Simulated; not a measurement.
# BaAu2, PBE: a self-consistent calculation at fixed positions

Program: an electronic-structure code (development build), plane waves with its own PAW datasets. The cell is strained, with displaced atoms. It was generated, and needn't be a real material.

## Input

Lengths are in Å, energies in eV and positions fractional. Keys for the starting density, mixing and convergence are left out.

```yaml
crystal:
  lattice:
    - [4.923341, -0.038103, -0.069275]
    - [-2.494668, 4.131488, 0.043766]
    - [-0.059397, 0.009038, 4.12626]
  atoms:
    - { symbol: Ba, position: [0.979546, 0.016077, 0.997615] }
    - { symbol: Au, position: [0.352443, 0.631, 0.536729] }
    - { symbol: Au, position: [0.545539, 0.280667, 0.515127] }
kpoints:
  mp_grid: { grid: [4, 5, 5], shift: [0.5, 0.5, 0.0] }
magnetization:
  spin_polarized: false
scf:
  occupations: { method: fermi_dirac }
  lower_state_search: "off"
hamiltonian:
  pseudopotentials: { kind: paw }
  xc: pbe
basis:
  ecutwfc: 420
```

## Result

- Free energy: -32249.4121 eV per cell, -10749.8040 eV per atom (its zero depends on the PAW datasets)
- Energy extrapolated to zero smearing: -32249.4001 eV per cell
- Valence electrons: 48
- k-points at the start of the run: 50
- Spin: not polarised

Electrons near each atom are the smooth valence density's integral over a sphere (radii in Å: Ba 1.40, Au 1.40). The spheres may overlap, only waves up to 11 Å⁻¹ are summed, and the values aren't ionic charges.

| Atom | Electrons |
|---|---|
| Ba 1 | 7.39 |
| Au 2 | 18.04 |
| Au 3 | 18.04 |

Long-wave Fourier components of the smooth valence density, as its integral over the cell times exp(-iG·r), in electrons:

| h k l | d, Å | Re | Im |
|---|---|---|---|
| 1 -1 0 | 4.253 | 1.39 | 1.09 |
| 1 0 0 | 4.194 | -17.5 | -6.94 |
| 0 0 1 | 4.125 | -23.4 | 4.82 |
| 0 1 0 | 4.112 | -7.35 | -4.16 |
| 1 -1 -1 | 3.001 | 7.99 | 1.71 |
| 1 0 -1 | 2.974 | 19.4 | 8.84 |
| 1 -1 1 | 2.922 | 4.68 | 0.61 |
| 0 1 1 | 2.918 | 12.1 | 0.75 |
| 1 0 1 | 2.909 | 22.5 | 3.53 |
| 0 1 -1 | 2.906 | 13.8 | 4.62 |
| 2 -1 0 | 2.461 | 14.0 | 5.32 |
| 1 -2 0 | 2.411 | 19.0 | -3.42 |
| 1 1 0 | 2.379 | 15.2 | 9.08 |
| 2 -1 -1 | 2.140 | -8.50 | -5.22 |

This state isn't known to be the ground state.
